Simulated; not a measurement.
# SrInHSi, r2SCAN: a self-consistent calculation at fixed positions

Program: an electronic-structure code (development build), plane waves with its own PAW datasets. The cell is a known structure type with other elements put in, at an estimated volume, with no exact symmetry. It was generated, and needn't be a real material.

## Input

Lengths are in Å, energies in eV and positions fractional. Keys for the starting density, mixing and convergence are left out.

```yaml
crystal:
  lattice:
    - [2.06676311, 3.71088868, -0.013825]
    - [-2.23309336, 3.80691877, -0.04542871]
    - [0.03774837, -0.04086253, 5.18093993]
  atoms:
    - { symbol: Sr, position: [0.995357, 0.00902, 0.984896] }
    - { symbol: In, position: [0.668753, 0.674582, 0.537278] }
    - { symbol: H, position: [0.677526, 0.674722, 0.902272] }
    - { symbol: Si, position: [0.329315, 0.334707, 0.449101] }
kpoints:
  mp_grid: { grid: [5, 5, 4], shift: [0.5, 0.0, 0.5] }
magnetization:
  spin_polarized: false
scf:
  occupations: { method: fermi_dirac }
  lower_state_search: "off"
hamiltonian:
  pseudopotentials: { kind: paw }
  xc: r2scan
basis:
  ecutwfc: 500
```

## Result

- Free energy: -9823.4241 eV per cell, -2455.8560 eV per atom (its zero depends on the PAW datasets)
- Energy extrapolated to zero smearing: -9823.4239 eV per cell
- Valence electrons: 28
- k-points at the start of the run: 50
- Spin: not polarised

Electrons near each atom are the smooth valence density's integral over a sphere (radii in Å: Sr 1.40, In 1.40, H 0.66, Si 1.40). The spheres may overlap, only waves up to 11 Å⁻¹ are summed, and the values aren't ionic charges.

| Atom | Electrons |
|---|---|
| Sr 1 | 8.00 |
| In 2 | 11.74 |
| H 3 | 0.68 |
| Si 4 | 3.39 |

Long-wave Fourier components of the smooth valence density, as its integral over the cell times exp(-iG·r), in electrons:

| h k l | d, Å | Re | Im |
|---|---|---|---|
| 0 0 1 | 5.180 | -4.84 | 2.79 |
| 0 1 0 | 3.803 | 0.31 | 6.79 |
| 1 1 0 | 3.756 | -0.70 | -6.67 |
| 1 0 0 | 3.660 | 0.07 | 7.02 |
| 0 1 -1 | 3.095 | 10.8 | -5.09 |
| 1 1 -1 | 3.063 | 6.85 | 5.27 |
| 0 1 1 | 3.036 | 6.02 | -5.77 |
| 1 1 1 | 3.019 | 11.0 | 4.04 |
| 1 0 1 | 2.996 | 6.13 | -5.26 |
| 1 0 -1 | 2.983 | 10.5 | -4.38 |
| 0 0 2 | 2.590 | 10.3 | -1.30 |
| 1 2 0 | 2.206 | 8.95 | -0.95 |
| 0 1 -2 | 2.161 | -1.25 | 2.83 |
| 1 -1 0 | 2.148 | 8.57 | 0.43 |

This state isn't known to be the ground state.
